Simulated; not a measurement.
# B2Os, a composed functional: a self-consistent calculation at fixed positions

Program: an electronic-structure code (development build), plane waves with its own PAW datasets. The cell is a known structure type with other elements put in, at an estimated volume. It was generated, and needn't be a real material.

## Input

Lengths are in Å, energies in eV and positions fractional. Keys for the starting density, mixing and convergence are left out.

```yaml
crystal:
  lattice:
    - [0.0, 2.640979, 0.0]
    - [2.627539, 0.0, 0.0]
    - [1.313769, 1.320489, -3.224363]
  atoms:
    - { symbol: B, position: [0.339, 0.339, 0.322] }
    - { symbol: B, position: [0.661, 0.661, 0.678] }
    - { symbol: Os, position: [0.0, 0.0, 0.0] }
kpoints:
  mp_grid: { grid: [7, 7, 6], shift: [0.5, 0.0, 0.0] }
magnetization:
  spin_polarized: false
scf:
  occupations: { method: fermi_dirac }
  lower_state_search: "off"
hamiltonian:
  pseudopotentials: { kind: paw }
  xc:
    exchange: { pbe: { weight: 1.0, kappa: 1.229, mu: 0.1942 } }
    correlation: pbesol
basis:
  ecutwfc: 420
```

## Result

- Free energy: -11679.1293 eV per cell, -3893.0431 eV per atom (its zero depends on the PAW datasets)
- Energy extrapolated to zero smearing: -11679.1265 eV per cell
- Valence electrons: 22
- k-points at the start of the run: 148
- Spin: not polarised

Electrons near each atom are the smooth valence density's integral over a sphere (radii in Å: B 1.15, Os 1.40). The spheres may overlap, only waves up to 11 Å⁻¹ are summed, and the values aren't ionic charges.

| Atom | Electrons |
|---|---|
| B 1 | 3.60 |
| B 2 | 3.60 |
| Os 3 | 16.36 |

Long-wave Fourier components of the smooth valence density, as the integral over the cell of the density times exp(-iG·r), in electrons:

| h k l | d, Å | Re | Im |
|---|---|---|---|
| 0 0 1 | 3.224 | 8.34 | 0.00 |
| 1 0 0 | 2.444 | 6.15 | 0.00 |
| 1 0 1 | 2.444 | 6.15 | 0.00 |
| 0 1 0 | 2.433 | 6.11 | 0.00 |
| 0 1 1 | 2.433 | 6.11 | 0.00 |
| 1 -1 0 | 1.863 | 5.24 | 0.00 |
| 1 1 1 | 1.863 | 5.24 | 0.00 |
| 1 0 2 | 1.667 | 3.73 | 0.00 |
| 1 0 -1 | 1.667 | 3.73 | 0.00 |
| 0 1 2 | 1.664 | 3.70 | 0.00 |
| 0 1 -1 | 1.664 | 3.70 | 0.00 |
| 1 -1 1 | 1.613 | 3.01 | 0.00 |
| 1 -1 -1 | 1.613 | 3.01 | 0.00 |
| 1 1 0 | 1.613 | 3.01 | 0.00 |

This state isn't known to be the ground state.
